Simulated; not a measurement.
# FeO3Ba, PBE +U: a self-consistent calculation at fixed positions

Program: an electronic-structure code (development build), plane waves with its own PAW datasets. The cell is strained, with displaced atoms. It was generated, and needn't be a real material.

## Input

Lengths are in Å, energies in eV and positions fractional. Keys for the starting density, mixing and convergence are left out.

```yaml
crystal:
  lattice:
    - [3.983336, 0.003428, 0.036636]
    - [0.003428, 3.905963, 0.043681]
    - [0.036636, 0.043681, 4.006989]
  atoms:
    - { symbol: Fe, position: [0.476826, 0.511804, 0.516847] }
    - { symbol: O, position: [0.500782, 0.494324, 0.993166] }
    - { symbol: O, position: [0.000762, 0.494458, 0.4998] }
    - { symbol: O, position: [0.508948, 0.993862, 0.506717] }
    - { symbol: Ba, position: [0.005774, 0.00331, 0.026343] }
kpoints:
  mp_grid: { grid: [5, 5, 5], shift: [0.5, 0.5, 0.0] }
magnetization:
  spin_polarized: true
scf:
  occupations: { method: fermi_dirac }
hamiltonian:
  pseudopotentials: { kind: paw }
  xc: pbe
  hubbard:
    projectors: all-electron-ortho-atomic
    sites: [{ species: Fe, l: d, u_eff: 1.36 }]
basis:
  ecutwfc: 420
```

## Result

- Free energy: -12133.4986 eV per cell, -2426.6997 eV per atom (its zero depends on the PAW datasets)
- Energy extrapolated to zero smearing: -12133.4835 eV per cell
- Valence electrons: 44
- k-points at the start of the run: 63
- Spin: collinear
- Total spin moment of the cell: about 4.0 μB

Electrons near each atom are the smooth valence density's integral over a sphere (radii in Å: Fe 1.40, O 0.95, Ba 1.40). The spheres may overlap, only waves up to 11 Å⁻¹ are summed, and the values aren't ionic charges. The spin moments are the program's own, from other spheres that don't overlap.

| Atom | Electrons | Spin moment, μB |
|---|---|---|
| Fe 1 | 16.19 | 3.09 |
| O 2 | 5.63 | 0.14 |
| O 3 | 5.64 | 0.15 |
| O 4 | 5.65 | 0.16 |
| Ba 5 | 7.46 | 0.01 |

Eigenvalues of the Hubbard occupation matrices (spin up; spin down):

- Fe 1 3d: 0.82 0.84 0.99 1.00 1.00; 0.24 0.25 0.25 0.31 0.31

Long-wave Fourier components of the smooth valence density, as the integral over the cell of the density times exp(-iG·r), in electrons:

| h k l | d, Å | Re | Im |
|---|---|---|---|
| 0 0 1 | 4.006 | -12.6 | 0.92 |
| 1 0 0 | 3.983 | -12.4 | -1.76 |
| 0 1 0 | 3.905 | -12.5 | 0.68 |
| 1 0 1 | 2.851 | 9.51 | -0.77 |
| 0 1 1 | 2.828 | 9.31 | -2.70 |
| 1 0 -1 | 2.799 | 9.06 | 3.26 |
| 1 1 0 | 2.791 | 9.36 | 0.68 |
| 1 -1 0 | 2.787 | 9.15 | 2.72 |
| 0 1 -1 | 2.766 | 9.29 | 0.59 |
| 1 1 1 | 2.321 | 3.16 | 0.10 |
| 1 -1 -1 | 2.291 | 3.52 | -3.42 |
| 1 -1 1 | 2.284 | 3.04 | -2.00 |
| 1 1 -1 | 2.260 | 3.06 | -1.33 |
| 0 0 2 | 2.003 | 18.1 | -2.03 |

This state isn't known to be the ground state.
